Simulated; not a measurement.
# YPd2Si2, a composed functional: a self-consistent calculation at fixed positions

Program: an electronic-structure code (development build), plane waves with its own PAW datasets. The cell is disordered. It was generated, and needn't be a real material.

## Input

Lengths are in Å, energies in eV and positions fractional. Keys for the starting density, mixing and convergence are left out.

```yaml
crystal:
  lattice:
    - [5.040947, -0.894435, 0.686921]
    - [0.242578, 4.691202, 0.485523]
    - [0.775354, 0.833624, 4.208081]
  atoms:
    - { symbol: "Y", position: [0.410817, 0.331304, 0.75078] }
    - { symbol: Pd, position: [0.816865, 0.231755, 0.114833] }
    - { symbol: Pd, position: [0.109846, 0.807325, 0.696068] }
    - { symbol: Si, position: [0.662194, 0.876504, 0.707288] }
    - { symbol: Si, position: [0.141604, 0.547279, 0.272161] }
kpoints:
  mp_grid: { grid: [4, 4, 5], shift: [0.0, 0.5, 0.0] }
magnetization:
  spin_polarized: false
scf:
  occupations: { method: fermi_dirac, width: 0.0782 }
  lower_state_search: "off"
hamiltonian:
  pseudopotentials: { kind: paw }
  xc: { exchange: b88, correlation: pbe }
basis:
  ecutwfc: 420
```

## Result

- Free energy: -19121.8775 eV per cell, -3824.3755 eV per atom (its zero depends on the PAW datasets)
- Energy extrapolated to zero smearing: -19121.8521 eV per cell
- Valence electrons: 55
- k-points at the start of the run: 40
- Spin: not polarised

Electrons near each atom are the smooth valence density's integral over a sphere (radii in Å: Y 1.40, Pd 1.40, Si 1.40). The spheres may overlap, only waves up to 11 Å⁻¹ are summed, and the values aren't ionic charges.

| Atom | Electrons |
|---|---|
| Y 1 | 9.09 |
| Pd 2 | 17.32 |
| Pd 3 | 17.47 |
| Si 4 | 3.42 |
| Si 5 | 3.30 |

Long-wave Fourier components of the smooth valence density, as its integral over the cell times exp(-iG·r), in electrons:

| h k l | d, Å | Re | Im |
|---|---|---|---|
| 1 0 0 | 4.870 | 11.3 | 0.17 |
| 0 1 0 | 4.412 | 2.61 | -5.16 |
| 0 0 1 | 3.946 | 5.08 | 10.7 |
| 1 0 1 | 3.692 | 17.6 | 10.5 |
| 1 -1 0 | 3.664 | -11.2 | -6.23 |
| 0 1 1 | 3.620 | -16.0 | -11.4 |
| 1 1 1 | 3.093 | -7.16 | -3.57 |
| 1 1 0 | 2.980 | 19.4 | 8.75 |
| 1 -1 -1 | 2.748 | -20.9 | -0.49 |
| 1 0 -1 | 2.678 | -13.4 | 9.30 |
| 1 -1 1 | 2.627 | 9.14 | 14.2 |
| 0 1 -1 | 2.541 | 11.5 | -12.0 |
| 2 0 1 | 2.448 | 4.76 | 16.3 |
| 2 0 0 | 2.435 | -3.16 | 0.57 |

This state isn't known to be the ground state.
